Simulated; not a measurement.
# Se8Al4Li4, PBE: a self-consistent calculation at fixed positions

Program: an electronic-structure code (development build), plane waves with its own PAW datasets. The cell is strained, with displaced atoms. It was generated, and needn't be a real material.

## Input

Lengths are in Å, energies in eV and positions fractional. Keys for the starting density, mixing and convergence are left out.

```yaml
crystal:
  lattice:
    - [6.759937, -0.057104, 0.259455]
    - [-0.069181, 8.161931, 0.026461]
    - [0.248078, 0.020884, 5.989218]
  atoms:
    - { symbol: Se, position: [0.059366, 0.108596, 0.642535] }
    - { symbol: Se, position: [0.929542, 0.880389, 0.129428] }
    - { symbol: Se, position: [0.439978, 0.604694, 0.14091] }
    - { symbol: Se, position: [0.5646, 0.383672, 0.629802] }
    - { symbol: Se, position: [0.408934, 0.139121, 0.114004] }
    - { symbol: Se, position: [0.599716, 0.872123, 0.613395] }
    - { symbol: Se, position: [0.086626, 0.643048, 0.599633] }
    - { symbol: Se, position: [0.900032, 0.357978, 0.108578] }
    - { symbol: Al, position: [0.080178, 0.12689, 0.000118] }
    - { symbol: Al, position: [0.922969, 0.866973, 0.485883] }
    - { symbol: Al, position: [0.432778, 0.62862, 0.517743] }
    - { symbol: Al, position: [0.569275, 0.381468, 0.009591] }
    - { symbol: Li, position: [0.083102, 0.616994, 0.000942] }
    - { symbol: Li, position: [0.912541, 0.379148, 0.500484] }
    - { symbol: Li, position: [0.414287, 0.119524, 0.507466] }
    - { symbol: Li, position: [0.588266, 0.877453, 0.00987] }
kpoints:
  mp_grid: { grid: [3, 3, 3], shift: [0.0, 0.0, 0.5] }
magnetization:
  spin_polarized: false
scf:
  occupations: { method: fermi_dirac }
  lower_state_search: "off"
hamiltonian:
  pseudopotentials: { kind: paw }
  xc: pbe
basis:
  ecutwfc: 420
```

## Result

- Free energy: -46736.3740 eV per cell, -2921.0234 eV per atom (its zero depends on the PAW datasets)
- Energy extrapolated to zero smearing: -46736.3740 eV per cell
- Valence electrons: 152
- k-points at the start of the run: 14
- Spin: not polarised

Electrons near each atom are the smooth valence density's integral over a sphere (radii in Å: Se 1.40, Al 1.40, Li 1.40). The spheres may overlap, only waves up to 11 Å⁻¹ are summed, and the values aren't ionic charges.

| Atom | Electrons |
|---|---|
| Se 1 | 15.34 |
| Se 2 | 15.38 |
| Se 3 | 15.40 |
| Se 4 | 15.31 |
| Se 5 | 15.28 |
| Se 6 | 15.30 |
| Se 7 | 15.29 |
| Se 8 | 15.28 |
| Al 9 | 2.61 |
| Al 10 | 2.78 |
| Al 11 | 2.49 |
| Al 12 | 2.72 |
| Li 13 | 2.89 |
| Li 14 | 2.95 |
| Li 15 | 2.97 |
| Li 16 | 2.96 |

Long-wave Fourier components of the smooth valence density, as the integral over the cell of the density times exp(-iG·r), in electrons:

| h k l | d, Å | Re | Im |
|---|---|---|---|
| 0 1 0 | 8.161 | 0.68 | -0.59 |
| 1 0 0 | 6.743 | -0.04 | 3.12 |
| 0 0 1 | 5.975 | -0.38 | -0.68 |
| 1 -1 0 | 5.243 | 7.74 | -1.97 |
| 1 1 0 | 5.154 | 6.93 | 2.87 |
| 0 1 1 | 4.839 | 0.35 | -4.09 |
| 0 1 -1 | 4.803 | -0.48 | -9.47 |
| 1 0 1 | 4.660 | -0.35 | 2.16 |
| 1 0 -1 | 4.305 | 0.23 | -1.17 |
| 0 2 0 | 4.080 | 0.26 | 0.86 |
| 1 -1 1 | 4.057 | 0.93 | -1.19 |
| 1 1 1 | 4.037 | 0.20 | -3.58 |
| 1 -1 -1 | 3.834 | 2.29 | -1.21 |
| 1 1 -1 | 3.782 | -0.43 | -3.56 |

This state isn't known to be the ground state.
